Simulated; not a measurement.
# SrAs2Cu4, PBE +U: a self-consistent calculation at fixed positions

Program: an electronic-structure code (development build), plane waves with its own PAW datasets. The cell is strained, with displaced atoms. It was generated, and needn't be a real material.

## Input

Lengths are in Å, energies in eV and positions fractional. Keys for the starting density, mixing and convergence are left out.

```yaml
crystal:
  lattice:
    - [2.05679, 3.577822, 0.03342]
    - [-2.113606, 3.610624, 0.030185]
    - [0.024955, -2.327847, 7.826406]
  atoms:
    - { symbol: Sr, position: [0.002207, 0.972208, 0.987882] }
    - { symbol: As, position: [0.266016, 0.249, 0.736672] }
    - { symbol: As, position: [0.735768, 0.768043, 0.280436] }
    - { symbol: Cu, position: [0.16576, 0.137612, 0.423615] }
    - { symbol: Cu, position: [0.86454, 0.844016, 0.571144] }
    - { symbol: Cu, position: [0.375647, 0.371996, 0.290198] }
    - { symbol: Cu, position: [0.524221, 0.620956, 0.699895] }
kpoints:
  mp_grid: { grid: [5, 5, 3], shift: [0.5, 0.5, 0.0] }
magnetization:
  spin_polarized: true
  magnetic_field: 45.36
scf:
  occupations: { method: fermi_dirac }
hamiltonian:
  pseudopotentials: { kind: paw }
  xc: pbe
  hubbard:
    projectors: all-electron-ortho-atomic
    sites: [{ species: Cu, l: d, u_eff: 1.7 }]
basis:
  ecutwfc: 420
```

## Result

- Free energy: -39757.8332 eV per cell, -5679.6905 eV per atom (its zero depends on the PAW datasets)
- Energy extrapolated to zero smearing: -39757.8153 eV per cell
- Valence electrons: 116
- k-points at the start of the run: 38
- Spin: collinear, with every site's spin moment under 0.01 μB

Electrons near each atom are the smooth valence density's integral over a sphere (radii in Å: Sr 1.40, As 1.40, Cu 1.40). The spheres may overlap, only waves up to 11 Å⁻¹ are summed, and the values aren't ionic charges.

| Atom | Electrons |
|---|---|
| Sr 1 | 8.09 |
| As 2 | 14.39 |
| As 3 | 14.48 |
| Cu 4 | 18.83 |
| Cu 5 | 18.79 |
| Cu 6 | 18.99 |
| Cu 7 | 18.81 |

Long-wave Fourier components of the smooth valence density, as its integral over the cell times exp(-iG·r), in electrons:

| h k l | d, Å | Re | Im |
|---|---|---|---|
| 0 0 1 | 7.847 | -37.9 | 0.01 |
| 0 0 2 | 3.923 | -24.3 | 2.31 |
| 0 1 0 | 3.593 | 3.54 | 1.50 |
| 1 0 0 | 3.547 | -4.92 | -10.4 |
| 1 1 -1 | 3.543 | 1.12 | -10.1 |
| 0 1 -1 | 3.463 | 4.85 | 0.05 |
| 1 1 0 | 3.454 | -16.5 | 5.74 |
| 1 0 -1 | 3.417 | -0.68 | 4.91 |
| 0 1 1 | 3.101 | -15.9 | -3.72 |
| 1 0 1 | 3.074 | -5.90 | -0.69 |
| 1 1 -2 | 3.043 | 3.38 | 4.89 |
| 1 1 1 | 2.881 | 23.5 | 9.40 |
| 0 1 -2 | 2.865 | 6.85 | -0.12 |
| 1 0 -2 | 2.837 | 16.8 | 4.72 |

This state isn't known to be the ground state.
